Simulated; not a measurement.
# Na5PbO6, r2SCAN: a self-consistent calculation at fixed positions

Program: an electronic-structure code (development build), plane waves with its own PAW datasets. The cell is a known structure type with other elements put in, then strained and with its atoms displaced. It was generated, and needn't be a real material.

## Input

Lengths are in Å, energies in eV and positions fractional. Keys for the starting density, mixing and convergence are left out.

```yaml
crystal:
  lattice:
    - [2.975457, 4.497364, 0.005761]
    - [2.925973, -4.465129, 0.030357]
    - [2.052737, 0.026139, -5.422616]
  atoms:
    - { symbol: Na, position: [0.678619, 0.325587, 0.007804] }
    - { symbol: Na, position: [0.328514, 0.652797, 0.008869] }
    - { symbol: Na, position: [0.830914, 0.183444, 0.489611] }
    - { symbol: Na, position: [0.170818, 0.821459, 0.486979] }
    - { symbol: Na, position: [0.492203, 0.48492, 0.506076] }
    - { symbol: Pb, position: [0.990185, 0.996768, 0.999238] }
    - { symbol: O, position: [0.652851, 0.917078, 0.200119] }
    - { symbol: O, position: [0.072008, 0.349549, 0.784489] }
    - { symbol: O, position: [0.333124, 0.046214, 0.783813] }
    - { symbol: O, position: [0.921571, 0.645379, 0.219897] }
    - { symbol: O, position: [0.816922, 0.799366, 0.791873] }
    - { symbol: O, position: [0.175274, 0.173509, 0.231147] }
kpoints:
  mp_grid: { grid: [4, 4, 4], shift: [0.5, 0.5, 0.0] }
magnetization:
  spin_polarized: false
scf:
  occupations: { method: fermi_dirac }
  lower_state_search: "off"
hamiltonian:
  pseudopotentials: { kind: paw }
  xc: r2scan
basis:
  ecutwfc: 500
```

## Result

- Free energy: -22768.7508 eV per cell, -1897.3959 eV per atom (its zero depends on the PAW datasets)
- Energy extrapolated to zero smearing: -22768.6432 eV per cell
- Valence electrons: 95
- k-points at the start of the run: 32
- Spin: not polarised

Electrons near each atom are the smooth valence density's integral over a sphere (radii in Å: Na 1.40, Pb 1.40, O 0.95). The spheres may overlap, only waves up to 11 Å⁻¹ are summed, and the values aren't ionic charges.

| Atom | Electrons |
|---|---|
| Na 1 | 8.61 |
| Na 2 | 8.58 |
| Na 3 | 8.47 |
| Na 4 | 8.55 |
| Na 5 | 8.49 |
| Pb 6 | 13.85 |
| O 7 | 5.82 |
| O 8 | 5.75 |
| O 9 | 5.70 |
| O 10 | 5.73 |
| O 11 | 5.72 |
| O 12 | 5.68 |

Long-wave Fourier components of the smooth valence density, as its integral over the cell times exp(-iG·r), in electrons:

| h k l | d, Å | Re | Im |
|---|---|---|---|
| 0 0 1 | 5.435 | 10.5 | -1.68 |
| 1 0 0 | 4.725 | 11.7 | 0.39 |
| 0 1 0 | 4.690 | 8.74 | 0.26 |
| 1 -1 0 | 4.481 | 7.80 | 0.15 |
| 1 0 1 | 4.254 | 8.13 | 1.87 |
| 0 1 1 | 4.212 | 7.80 | 1.16 |
| 1 -1 1 | 3.467 | 3.43 | 2.32 |
| 1 -1 -1 | 3.448 | 2.87 | 1.52 |
| 1 0 -1 | 3.131 | -0.80 | 2.18 |
| 0 1 -1 | 3.127 | 0.62 | 1.78 |
| 1 1 1 | 2.908 | -2.13 | -0.49 |
| 1 1 0 | 2.766 | 18.4 | -0.23 |
| 1 0 2 | 2.738 | -3.68 | 4.19 |
| 0 1 2 | 2.722 | -4.87 | 0.18 |

This state isn't known to be the ground state.
